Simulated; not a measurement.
# Cu2O4Ga2, r2SCANh: a self-consistent calculation at fixed positions

Program: an electronic-structure code (development build), plane waves with its own PAW datasets. The cell is strained, with displaced atoms. It was generated, and needn't be a real material.

## Input

Lengths are in Å, energies in eV and positions fractional. Keys for the starting density, mixing and convergence are left out.

```yaml
crystal:
  lattice:
    - [1.444768, 2.558619, -0.012483]
    - [-1.432853, 2.55174, -0.003365]
    - [-0.034645, -0.034766, 10.979605]
  atoms:
    - { symbol: Cu, position: [0.357142, 0.381839, 0.261377] }
    - { symbol: Cu, position: [0.657165, 0.673788, 0.742134] }
    - { symbol: O, position: [0.362642, 0.311061, 0.092515] }
    - { symbol: O, position: [0.680553, 0.643317, 0.574007] }
    - { symbol: O, position: [0.351062, 0.296177, 0.404681] }
    - { symbol: O, position: [0.691753, 0.671633, 0.91377] }
    - { symbol: Ga, position: [0.988716, 0.053849, 0.006149] }
    - { symbol: Ga, position: [0.902658, 0.059889, 0.488162] }
kpoints:
  mp_grid: { grid: [5, 5, 1], shift: [0, 0, 0] }
magnetization:
  spin_polarized: false
scf:
  occupations: { method: gaussian, width: 0.0108 }
hamiltonian:
  pseudopotentials: { kind: paw }
  xc: r2scanh
basis:
  ecutwfc: 500
```

## Result

The hybrid ran on the mesh above. Its free energy and density were then corrected to a 7×7×2 mesh, by adding the change that an r2SCAN run showed between the two meshes.

- Free energy: -23113.5300 eV per cell, -2889.1912 eV per atom (its zero depends on the PAW datasets)
- Valence electrons: 88
- k-points at the start of the run: 13
- Spin: not polarised

Electrons near each atom are the smooth valence density's integral over a sphere (radii in Å: Cu 1.40, O 0.95, Ga 1.40). The spheres may overlap, only waves up to 11 Å⁻¹ are summed, and the values aren't ionic charges.

| Atom | Electrons |
|---|---|
| Cu 1 | 19.86 |
| Cu 2 | 18.90 |
| O 3 | 5.89 |
| O 4 | 5.93 |
| O 5 | 6.16 |
| O 6 | 5.85 |
| Ga 7 | 13.40 |
| Ga 8 | 14.06 |

Long-wave Fourier components of the smooth valence density, as the integral over the cell of the density times exp(-iG·r), in electrons:

| h k l | d, Å | Re | Im |
|---|---|---|---|
| 0 0 1 | 10.979 | -2.35 | -2.25 |
| 0 0 2 | 5.490 | -1.89 | 2.09 |
| 0 0 3 | 3.660 | 4.97 | -3.35 |
| 0 0 4 | 2.745 | 34.3 | -0.79 |
| 1 1 0 | 2.555 | -0.24 | 1.57 |
| 1 0 0 | 2.512 | -8.84 | 7.05 |
| 0 1 0 | 2.502 | -7.57 | -3.78 |
| 1 1 -1 | 2.492 | -31.4 | 2.69 |
| 1 1 1 | 2.485 | 31.7 | -9.67 |
| 1 0 -1 | 2.454 | 30.1 | -5.17 |
| 1 0 1 | 2.445 | -25.1 | -2.37 |
| 0 1 1 | 2.441 | -26.5 | 2.73 |
| 0 1 -1 | 2.438 | 29.3 | -1.49 |
| 1 1 -2 | 2.322 | 21.7 | -2.37 |

This state isn't known to be the ground state.
